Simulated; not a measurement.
# Br4, a composed functional: a self-consistent calculation at fixed positions

Program: an electronic-structure code (development build), plane waves with its own PAW datasets. The cell is a known structure type with other elements put in, at an estimated volume. It was generated, and needn't be a real material.

## Input

Lengths are in Å, energies in eV and positions fractional. Keys for the starting density, mixing and convergence are left out.

```yaml
crystal:
  lattice:
    - [3.302136, 2.36018, 0.0]
    - [3.302136, -2.36018, 0.0]
    - [0.0, 0.0, -8.731501]
  atoms:
    - { symbol: Br, position: [0.1224, 0.8776, 0.8978] }
    - { symbol: Br, position: [0.3776, 0.6224, 0.3978] }
    - { symbol: Br, position: [0.8776, 0.1224, 0.1022] }
    - { symbol: Br, position: [0.6224, 0.3776, 0.6022] }
kpoints:
  mp_grid: { grid: [5, 5, 2], shift: [0.0, 0.0, 0.0] }
magnetization:
  spin_polarized: false
scf:
  occupations: { method: fermi_dirac }
  lower_state_search: "off"
hamiltonian:
  pseudopotentials: { kind: paw }
  xc: { exchange: r2scan, correlation: pbe }
basis:
  ecutwfc: 500
```

## Result

- Free energy: -11168.9476 eV per cell, -2792.2369 eV per atom (its zero depends on the PAW datasets)
- Energy extrapolated to zero smearing: -11168.9476 eV per cell
- Valence electrons: 28
- k-points at the start of the run: 18
- Spin: not polarised

Electrons near each atom are the smooth valence density's integral over a sphere (radii in Å: Br 1.40). The spheres may overlap, only waves up to 11 Å⁻¹ are summed, and the values aren't ionic charges.

| Atom | Electrons |
|---|---|
| Br 1 | 6.23 |
| Br 2 | 6.23 |
| Br 3 | 6.23 |
| Br 4 | 6.23 |

Long-wave Fourier components of the smooth valence density, as its integral over the cell times exp(-iG·r), in electrons:

| h k l | d, Å | Re | Im |
|---|---|---|---|
| 0 0 2 | 4.366 | 5.18 | 0.00 |
| 0 1 1 | 3.515 | 8.13 | 0.00 |
| 0 1 -1 | 3.515 | 8.13 | 0.00 |
| 1 0 1 | 3.515 | 8.13 | 0.00 |
| 1 0 -1 | 3.515 | 8.13 | 0.00 |
| 1 1 0 | 3.302 | 12.7 | 0.00 |
| 0 1 2 | 2.884 | -6.99 | 0.00 |
| 0 1 -2 | 2.884 | 6.99 | 0.00 |
| 1 0 2 | 2.884 | 6.99 | 0.00 |
| 1 0 -2 | 2.884 | -6.99 | 0.00 |
| 1 1 2 | 2.634 | 2.49 | 0.00 |
| 1 1 -2 | 2.634 | 2.49 | 0.00 |
| 1 -1 0 | 2.360 | 0.38 | 0.00 |
| 0 1 3 | 2.320 | -1.93 | 0.00 |

This state isn't known to be the ground state.
